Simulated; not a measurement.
# H6Rb2Be2, a composed functional: a self-consistent calculation at fixed positions

Program: an electronic-structure code (development build), plane waves with its own PAW datasets. The cell is disordered. It was generated, and needn't be a real material.

## Input

Lengths are in Å, energies in eV and positions fractional. Keys for the starting density, mixing and convergence are left out.

```yaml
crystal:
  lattice:
    - [6.440224, 0.317602, 0.068132]
    - [1.138164, 6.178296, -0.358702]
    - [-0.417301, 0.384471, 5.465922]
  atoms:
    - { symbol: H, position: [0.822036, 0.171156, 0.888386] }
    - { symbol: H, position: [0.241272, 0.272248, 0.058102] }
    - { symbol: Rb, position: [0.835189, 0.556118, 0.205718] }
    - { symbol: Rb, position: [0.31789, 0.613146, 0.706757] }
    - { symbol: H, position: [0.741332, 0.312266, 0.638187] }
    - { symbol: H, position: [0.171693, 0.218895, 0.477183] }
    - { symbol: H, position: [0.425704, 0.921405, 0.158952] }
    - { symbol: H, position: [0.975385, 0.04108, 0.570159] }
    - { symbol: Be, position: [0.659994, 0.098681, 0.198377] }
    - { symbol: Be, position: [0.091456, 0.010992, 0.105502] }
kpoints:
  mp_grid: { grid: [3, 3, 4], shift: [0.0, 0.0, 0.0] }
magnetization:
  spin_polarized: false
scf:
  occupations: { method: fermi_dirac }
  lower_state_search: "off"
hamiltonian:
  pseudopotentials: { kind: paw }
  xc: { exchange: { pbe: 0.56, b88: 0.44 }, correlation: lyp }
basis:
  ecutwfc: 420
```

## Result

- Free energy: -6816.4574 eV per cell, -681.6457 eV per atom (its zero depends on the PAW datasets)
- Energy extrapolated to zero smearing: -6816.3943 eV per cell
- Valence electrons: 28
- k-points at the start of the run: 19
- Spin: not polarised

Electrons near each atom are the smooth valence density's integral over a sphere (radii in Å: H 0.66, Rb 1.40, Be 1.31). The spheres may overlap, only waves up to 11 Å⁻¹ are summed, and the values aren't ionic charges.

| Atom | Electrons |
|---|---|
| H 1 | 0.51 |
| H 2 | 0.56 |
| Rb 3 | 7.45 |
| Rb 4 | 7.43 |
| H 5 | 0.54 |
| H 6 | 0.52 |
| H 7 | 0.56 |
| H 8 | 0.47 |
| Be 9 | 1.10 |
| Be 10 | 1.13 |

Long-wave Fourier components of the smooth valence density, as its integral over the cell times exp(-iG·r), in electrons:

| h k l | d, Å | Re | Im |
|---|---|---|---|
| 1 0 0 | 6.265 | 2.09 | -0.33 |
| 0 1 0 | 6.126 | -7.58 | 2.60 |
| 0 0 1 | 5.484 | 1.14 | -1.56 |
| 1 1 0 | 4.987 | 2.26 | -2.56 |
| 1 0 -1 | 4.262 | -7.71 | 6.31 |
| 0 1 1 | 4.112 | -0.47 | -0.76 |
| 0 1 -1 | 4.060 | 1.50 | 0.32 |
| 1 0 1 | 4.003 | 8.67 | -1.78 |
| 1 -1 0 | 3.951 | -2.22 | 0.86 |
| 1 1 -1 | 3.765 | 2.34 | -11.6 |
| 1 1 1 | 3.619 | -8.09 | 9.04 |
| 1 -1 -1 | 3.282 | 8.06 | -1.61 |
| 1 -1 1 | 3.135 | -8.74 | -2.49 |
| 2 0 0 | 3.133 | -6.31 | 6.94 |

This state isn't known to be the ground state.
